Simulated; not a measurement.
# InSb, a composed functional: a self-consistent calculation at fixed positions

Program: an electronic-structure code (development build), plane waves with its own PAW datasets. The cell is a slab in vacuum. It was generated, and needn't be a real material.

## Input

Lengths are in Å, energies in eV and positions fractional. Keys for the starting density, mixing and convergence are left out.

```yaml
crystal:
  lattice:
    - [4.548987, 0.0, 0.0]
    - [2.373768, 3.781243, 0.0]
    - [0.0, 0.0, 18.24608089]
  atoms:
    - { symbol: In, position: [0.103228, 0.209063, 0.46585347] }
    - { symbol: Sb, position: [0.478642, 0.412042, 0.53414654] }
kpoints:
  mp_grid: { grid: [5, 5, 1], shift: [0.0, 0.5, 0.0] }
magnetization:
  spin_polarized: false
scf:
  occupations: { method: fermi_dirac, width: 0.0692 }
  lower_state_search: "off"
hamiltonian:
  pseudopotentials: { kind: paw }
  xc: { exchange: r2scan, correlation: pbe }
efield:
  axis: 3
  dipole_correction: true
  amplitude: 0.167
basis:
  ecutwfc: 500
```

## Result

- Free energy: -12108.8752 eV per cell, -6054.4376 eV per atom (its zero depends on the PAW datasets)
- Energy extrapolated to zero smearing: -12108.8603 eV per cell
- Valence electrons: 28
- k-points at the start of the run: 13
- Spin: not polarised

Electrons near each atom are the smooth valence density's integral over a sphere (radii in Å: In 1.40, Sb 1.40). The spheres may overlap, only waves up to 11 Å⁻¹ are summed, and the values aren't ionic charges.

| Atom | Electrons |
|---|---|
| In 1 | 11.40 |
| Sb 2 | 13.07 |

Long-wave Fourier components of the smooth valence density, as its integral over the cell times exp(-iG·r), in electrons:

| h k l | d, Å | Re | Im |
|---|---|---|---|
| 0 0 1 | 18.246 | -26.9 | 0.43 |
| 0 0 2 | 9.123 | 23.7 | -0.80 |
| 0 0 3 | 6.082 | -19.3 | 1.06 |
| 0 0 4 | 4.561 | 14.2 | -1.20 |
| 1 1 0 | 3.943 | 4.86 | -1.59 |
| 1 1 1 | 3.854 | -7.85 | 3.98 |
| 1 1 -1 | 3.854 | -1.52 | -0.90 |
| 1 0 0 | 3.853 | -3.37 | -6.86 |
| 0 1 0 | 3.781 | -6.64 | -14.1 |
| 1 0 1 | 3.770 | 2.41 | 2.95 |
| 1 0 -1 | 3.770 | 4.09 | 10.3 |
| 0 1 1 | 3.703 | 5.75 | 11.3 |
| 0 1 -1 | 3.703 | 7.07 | 15.9 |
| 0 0 5 | 3.649 | -9.18 | 1.23 |

This state isn't known to be the ground state.
